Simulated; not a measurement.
# Co2TiGe, a composed functional: a self-consistent calculation at fixed positions

Program: an electronic-structure code (development build), plane waves with its own PAW datasets. The cell is a known structure type with other elements put in, then strained and with its atoms displaced. It was generated, and needn't be a real material.

## Input

Lengths are in Å, energies in eV and positions fractional. Keys for the starting density, mixing and convergence are left out.

```yaml
crystal:
  lattice:
    - [-0.132018, 2.856492, 2.907551]
    - [2.842044, -0.052052, 2.827585]
    - [2.923443, 2.857925, -0.133451]
  atoms:
    - { symbol: Co, position: [0.272598, 0.253741, 0.229448] }
    - { symbol: Co, position: [0.766647, 0.760504, 0.767595] }
    - { symbol: Ti, position: [0.580031, 0.47949, 0.439104] }
    - { symbol: Ge, position: [0.939182, 0.96144, 0.07367] }
kpoints:
  mp_grid: { grid: [5, 5, 5], shift: [0.5, 0.5, 0.5] }
magnetization:
  spin_polarized: false
scf:
  occupations: { method: fermi_dirac }
  lower_state_search: "off"
hamiltonian:
  pseudopotentials: { kind: paw }
  xc: { exchange: r2scan, correlation: pbe }
basis:
  ecutwfc: 500
```

## Result

- Free energy: -17068.4831 eV per cell, -4267.1208 eV per atom (its zero depends on the PAW datasets)
- Energy extrapolated to zero smearing: -17068.4100 eV per cell
- Valence electrons: 60
- k-points at the start of the run: 63
- Spin: not polarised

Electrons near each atom are the smooth valence density's integral over a sphere (radii in Å: Co 1.39, Ti 1.40, Ge 1.40). The spheres may overlap, only waves up to 11 Å⁻¹ are summed, and the values aren't ionic charges.

| Atom | Electrons |
|---|---|
| Co 1 | 17.08 |
| Co 2 | 17.13 |
| Ti 3 | 11.34 |
| Ge 4 | 13.58 |

Long-wave Fourier components of the smooth valence density, as the integral over the cell of the density times exp(-iG·r), in electrons:

| h k l | d, Å | Re | Im |
|---|---|---|---|
| 0 0 1 | 3.454 | 5.09 | -7.69 |
| 1 0 0 | 3.451 | 2.09 | 7.90 |
| 0 1 0 | 3.331 | 2.69 | 1.42 |
| 1 1 1 | 3.252 | -0.98 | 2.07 |
| 0 1 1 | 2.943 | -9.23 | 2.37 |
| 1 1 0 | 2.928 | -10.3 | 7.19 |
| 1 0 1 | 2.882 | -8.09 | 1.21 |
| 1 0 -1 | 2.155 | 28.4 | -0.95 |
| 1 -1 0 | 2.078 | 31.2 | -3.46 |
| 0 1 -1 | 2.074 | 30.1 | 2.53 |
| 1 1 2 | 2.041 | 30.3 | -3.16 |
| 2 1 1 | 2.035 | 29.2 | -3.91 |
| 1 2 1 | 2.004 | 29.9 | -0.34 |
| 1 -1 -1 | 1.813 | 6.10 | 7.13 |

This state isn't known to be the ground state. Spin polarisation was switched off, and a magnetic state may lie much lower.
